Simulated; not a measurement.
# PdRb2Se6, a composed functional: a self-consistent calculation at fixed positions

Program: an electronic-structure code (development build), plane waves with its own PAW datasets. The cell is a known structure type with other elements put in, then strained and with its atoms displaced. It was generated, and needn't be a real material.

## Input

Lengths are in Å, energies in eV and positions fractional. Keys for the starting density, mixing and convergence are left out.

```yaml
crystal:
  lattice:
    - [-0.087086, 5.073205, 4.986879]
    - [4.981087, -0.085869, 4.985662]
    - [4.846922, 4.937824, 0.048296]
  atoms:
    - { symbol: Pd, position: [0.948987, 0.012855, 0.009943] }
    - { symbol: Rb, position: [0.262149, 0.259499, 0.26801] }
    - { symbol: Rb, position: [0.756074, 0.730139, 0.793678] }
    - { symbol: Se, position: [0.78144, 0.175333, 0.280649] }
    - { symbol: Se, position: [0.24909, 0.750548, 0.205229] }
    - { symbol: Se, position: [0.271519, 0.784215, 0.730822] }
    - { symbol: Se, position: [0.708829, 0.215877, 0.781689] }
    - { symbol: Se, position: [0.220022, 0.244033, 0.750281] }
    - { symbol: Se, position: [0.78423, 0.766444, 0.207508] }
kpoints:
  mp_grid: { grid: [2, 2, 2], shift: [0, 0, 0] }
magnetization:
  spin_polarized: false
scf:
  occupations: { method: fermi_dirac }
hamiltonian:
  pseudopotentials: { kind: paw }
  xc:
    exchange: pbe
    correlation: pbe
    exx: { coeff: 0.41, omega: 0.161 }
basis:
  ecutwfc: 420
```

## Result

The hybrid ran on the mesh above. Its free energy and density were then corrected to a 3×3×3 mesh, by adding the change that a PBE run showed between the two meshes.

- Free energy: -46346.1297 eV per cell, -5149.5700 eV per atom (its zero depends on the PAW datasets)
- Valence electrons: 132
- k-points at the start of the run: 8
- Spin: not polarised

Electrons near each atom are the smooth valence density's integral over a sphere (radii in Å: Pd 1.40, Rb 1.40, Se 1.40). The spheres may overlap, only waves up to 11 Å⁻¹ are summed, and the values aren't ionic charges.

| Atom | Electrons |
|---|---|
| Pd 1 | 18.17 |
| Rb 2 | 7.52 |
| Rb 3 | 7.51 |
| Se 4 | 15.03 |
| Se 5 | 14.74 |
| Se 6 | 14.71 |
| Se 7 | 14.88 |
| Se 8 | 14.77 |
| Se 9 | 15.28 |

Long-wave Fourier components of the smooth valence density, as its integral over the cell times exp(-iG·r), in electrons:

| h k l | d, Å | Re | Im |
|---|---|---|---|
| 1 0 0 | 5.844 | 17.7 | 4.34 |
| 0 1 0 | 5.844 | 29.0 | 0.06 |
| 1 1 1 | 5.712 | 24.2 | 2.70 |
| 0 0 1 | 5.638 | 22.8 | -0.19 |
| 1 0 1 | 5.045 | 28.5 | 0.24 |
| 1 1 0 | 4.962 | 27.1 | 10.3 |
| 0 1 1 | 4.954 | 29.2 | 4.14 |
| 1 -1 0 | 3.615 | 0.47 | 10.6 |
| 2 1 1 | 3.556 | -0.20 | -13.3 |
| 1 2 1 | 3.523 | 0.20 | 5.89 |
| 0 1 -1 | 3.519 | -2.35 | 7.70 |
| 1 0 -1 | 3.489 | -1.87 | 14.5 |
| 1 1 2 | 3.459 | -0.71 | -1.90 |
| 2 0 1 | 3.076 | 20.1 | 5.72 |

This state isn't known to be the ground state.
